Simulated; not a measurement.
# Pd5Nd, a composed functional: a self-consistent calculation at fixed positions

Program: an electronic-structure code (development build), plane waves with its own PAW datasets. The cell is a known structure type with other elements put in, at an estimated volume. It was generated, and needn't be a real material.

## Input

Lengths are in Å, energies in eV and positions fractional. Keys for the starting density, mixing and convergence are left out.

```yaml
crystal:
  lattice:
    - [2.648125, 4.586685, 0.0]
    - [-2.648125, 4.586685, 0.0]
    - [0.0, 0.0, 4.351127]
  atoms:
    - { symbol: Pd, position: [0.3333, 0.3334, 0.0] }
    - { symbol: Pd, position: [0.6666, 0.6667, 0.0] }
    - { symbol: Pd, position: [0.5, 0.5, 0.5] }
    - { symbol: Pd, position: [0.5, 0.0, 0.5] }
    - { symbol: Pd, position: [0.0, 0.5, 0.5] }
    - { symbol: Nd, position: [0.0, 0.0, 0.0] }
kpoints:
  mp_grid: { grid: [2, 2, 3], shift: [0, 0, 0] }
magnetization:
  spin_polarized: false
scf:
  occupations: { method: fermi_dirac, width: 0.127 }
hamiltonian:
  pseudopotentials: { kind: paw }
  xc:
    exchange: pbe
    correlation: pbe
    exx: { coeff: 0.399, omega: 0.27 }
basis:
  ecutwfc: 420
```

## Result

The hybrid ran on the mesh above. Its free energy and density were then corrected to a 4×4×4 mesh, by adding the change that a PBE run showed between the two meshes.

- Free energy: -42219.3188 eV per cell, -7036.5531 eV per atom (its zero depends on the PAW datasets)
- Valence electrons: 104
- Spin: not polarised

Electrons near each atom are the smooth valence density's integral over a sphere (radii in Å: Pd 1.40, Nd 1.40). The spheres may overlap, only waves up to 11 Å⁻¹ are summed, and the values aren't ionic charges.

| Atom | Electrons |
|---|---|
| Pd 1 | 17.52 |
| Pd 2 | 17.52 |
| Pd 3 | 17.52 |
| Pd 4 | 17.52 |
| Pd 5 | 17.52 |
| Nd 6 | 11.35 |

Long-wave Fourier components of the smooth valence density, as the integral over the cell of the density times exp(-iG·r), in electrons:

| h k l | d, Å | Re | Im |
|---|---|---|---|
| 0 1 0 | 4.587 | -20.1 | 0.00 |
| 1 0 0 | 4.587 | -20.1 | 0.00 |
| 1 1 0 | 4.587 | -20.1 | 0.00 |
| 0 0 1 | 4.351 | -5.17 | 0.00 |
| 0 1 1 | 3.157 | 6.87 | 0.00 |
| 0 1 -1 | 3.157 | 6.86 | 0.00 |
| 1 0 1 | 3.157 | 6.87 | 0.00 |
| 1 0 -1 | 3.157 | 6.86 | 0.00 |
| 1 1 1 | 3.157 | 6.87 | 0.00 |
| 1 1 -1 | 3.157 | 6.88 | 0.00 |
| 1 -1 0 | 2.648 | 15.8 | 0.01 |
| 1 2 0 | 2.648 | 15.8 | -0.01 |
| 2 1 0 | 2.648 | 15.8 | 0.01 |
| 0 2 0 | 2.293 | 22.1 | 0.01 |

A later search on this cell and these settings reached a lower state, so the state above isn't the ground state. Spin polarisation was switched off, and a magnetic state may lie much lower.
